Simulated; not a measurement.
# SbRhMn, a composed functional: a self-consistent calculation at fixed positions

Program: an electronic-structure code (development build), plane waves with its own PAW datasets. The cell is strained, with displaced atoms. It was generated, and needn't be a real material.

## Input

Lengths are in Å, energies in eV and positions fractional. Keys for the starting density, mixing and convergence are left out.

```yaml
crystal:
  lattice:
    - [0.018452, 3.101643, 2.985331]
    - [3.151542, -0.085755, 3.089538]
    - [3.069949, 3.124257, -0.004162]
  atoms:
    - { symbol: Sb, position: [0.969383, 0.006471, 0.002448] }
    - { symbol: Rh, position: [0.254425, 0.244322, 0.197381], spin: 1.0 }
    - { symbol: Mn, position: [0.499637, 0.503899, 0.520041], spin: -4.5 }
kpoints:
  mp_grid: { grid: [3, 3, 3], shift: [0, 0, 0] }
magnetization:
  spin_polarized: true
scf:
  occupations: { method: fermi_dirac, width: 0.0639 }
hamiltonian:
  pseudopotentials: { kind: paw }
  xc:
    exchange: pbe
    correlation: pbe
    exx: { coeff: 0.153, omega: 0.129 }
basis:
  ecutwfc: 420
```

## Result

The hybrid ran on the mesh above. Its free energy and density were then corrected to a 5×5×5 mesh, by adding the change that a PBE run showed between the two meshes.

- Free energy: -16790.2834 eV per cell, -5596.7611 eV per atom (its zero depends on the PAW datasets)
- Valence electrons: 47
- k-points at the start of the run: 14
- Spin: collinear
- Total spin moment of the cell: about -4.0 μB

Electrons near each atom are the smooth valence density's integral over a sphere (radii in Å: Sb 1.40, Rh 1.40, Mn 1.40). The spheres may overlap, only waves up to 11 Å⁻¹ are summed, and the values aren't ionic charges. The spin moments are the program's own, from other spheres that don't overlap.

| Atom | Electrons | Spin moment, μB |
|---|---|---|
| Sb 1 | 13.22 | 0.08 |
| Rh 2 | 16.55 | -0.08 |
| Mn 3 | 14.11 | -4.01 |

Long-wave Fourier components of the smooth valence density, as its integral over the cell times exp(-iG·r), in electrons:

| h k l | d, Å | Re | Im |
|---|---|---|---|
| 0 1 0 | 3.682 | -0.75 | -12.6 |
| 0 0 1 | 3.555 | 2.84 | -10.2 |
| 1 1 1 | 3.550 | -5.32 | 14.5 |
| 1 0 0 | 3.519 | -1.82 | -10.2 |
| 1 0 1 | 3.154 | 8.91 | -3.06 |
| 0 1 1 | 3.100 | 9.15 | -6.08 |
| 1 1 0 | 3.037 | 8.34 | 1.03 |
| 1 -1 0 | 2.232 | 22.5 | 1.25 |
| 0 1 -1 | 2.226 | 22.3 | -1.57 |
| 1 2 1 | 2.205 | 21.8 | 2.00 |
| 1 1 2 | 2.190 | 20.3 | 3.26 |
| 2 1 1 | 2.151 | 21.1 | 3.12 |
| 1 0 -1 | 2.135 | 21.0 | -0.25 |
| 1 -1 1 | 1.927 | -0.08 | -4.05 |

This state isn't known to be the ground state.
